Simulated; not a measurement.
# Ni4B2O8, a composed functional: a self-consistent calculation at fixed positions

Program: an electronic-structure code (development build), plane waves with its own PAW datasets. The cell is a known structure type with other elements put in, at an estimated volume. It was generated, and needn't be a real material.

## Input

Lengths are in Å, energies in eV and positions fractional. Keys for the starting density, mixing and convergence are left out.

```yaml
crystal:
  lattice:
    - [0.0, 3.89734911, 3.89734911]
    - [3.89734911, 0.0, 3.89734911]
    - [3.89734911, 3.89734911, 0.0]
  atoms:
    - { symbol: Ni, position: [0.625, 0.625, 0.625] }
    - { symbol: Ni, position: [0.125, 0.625, 0.625] }
    - { symbol: Ni, position: [0.625, 0.625, 0.125] }
    - { symbol: Ni, position: [0.625, 0.125, 0.625] }
    - { symbol: B, position: [0.0, 0.0, 0.0] }
    - { symbol: B, position: [0.25, 0.25, 0.25] }
    - { symbol: O, position: [0.3658, 0.3658, 0.3658] }
    - { symbol: O, position: [0.3474, 0.8842, 0.8842] }
    - { symbol: O, position: [0.3658, 0.3658, 0.9026] }
    - { symbol: O, position: [0.8842, 0.3474, 0.8842] }
    - { symbol: O, position: [0.9026, 0.3658, 0.3658] }
    - { symbol: O, position: [0.8842, 0.8842, 0.8842] }
    - { symbol: O, position: [0.3658, 0.9026, 0.3658] }
    - { symbol: O, position: [0.8842, 0.8842, 0.3474] }
kpoints:
  mp_grid: { grid: [4, 4, 4], shift: [0.0, 0.0, 0.0] }
magnetization:
  spin_polarized: false
scf:
  occupations: { method: fermi_dirac }
  lower_state_search: "off"
hamiltonian:
  pseudopotentials: { kind: paw }
  xc: { exchange: { pbe: 0.49, rpbe: 0.51 }, correlation: pbesol }
basis:
  ecutwfc: 420
```

## Result

- Free energy: -28255.3901 eV per cell, -2018.2422 eV per atom (its zero depends on the PAW datasets)
- Energy extrapolated to zero smearing: -28255.1256 eV per cell
- Valence electrons: 126
- k-points at the start of the run: 8
- Spin: not polarised

Electrons near each atom are the smooth valence density's integral over a sphere (radii in Å: Ni 1.38, B 1.15, O 0.95). The spheres may overlap, only waves up to 11 Å⁻¹ are summed, and the values aren't ionic charges.

| Atom | Electrons |
|---|---|
| Ni 1 | 18.04 |
| Ni 2 | 18.04 |
| Ni 3 | 18.04 |
| Ni 4 | 18.04 |
| B 5 | 3.97 |
| B 6 | 3.97 |
| O 7 | 5.74 |
| O 8 | 5.74 |
| O 9 | 5.74 |
| O 10 | 5.74 |
| O 11 | 5.74 |
| O 12 | 5.74 |
| O 13 | 5.74 |
| O 14 | 5.74 |

Long-wave Fourier components of the smooth valence density, as its integral over the cell times exp(-iG·r), in electrons:

| h k l | d, Å | Re | Im |
|---|---|---|---|
| 0 1 0 | 4.500 | -17.5 | 17.5 |
| 1 0 0 | 4.500 | -17.5 | 17.5 |
| 0 0 1 | 4.500 | -17.5 | 17.5 |
| 1 1 1 | 4.500 | -17.5 | -17.5 |
| 1 -1 0 | 2.756 | 2.33 | 0.00 |
| 0 1 -1 | 2.756 | 2.33 | 0.00 |
| 1 0 -1 | 2.756 | 2.33 | 0.00 |
| 1 2 1 | 2.756 | 2.33 | 0.00 |
| 2 1 1 | 2.756 | 2.33 | 0.00 |
| 1 1 2 | 2.756 | 2.33 | 0.00 |
| 0 2 1 | 2.350 | 18.0 | 18.0 |
| 1 2 0 | 2.350 | 18.0 | 18.0 |
| 1 -1 1 | 2.350 | 18.0 | -18.0 |
| 1 -1 -1 | 2.350 | 18.0 | 18.0 |

This state isn't known to be the ground state.
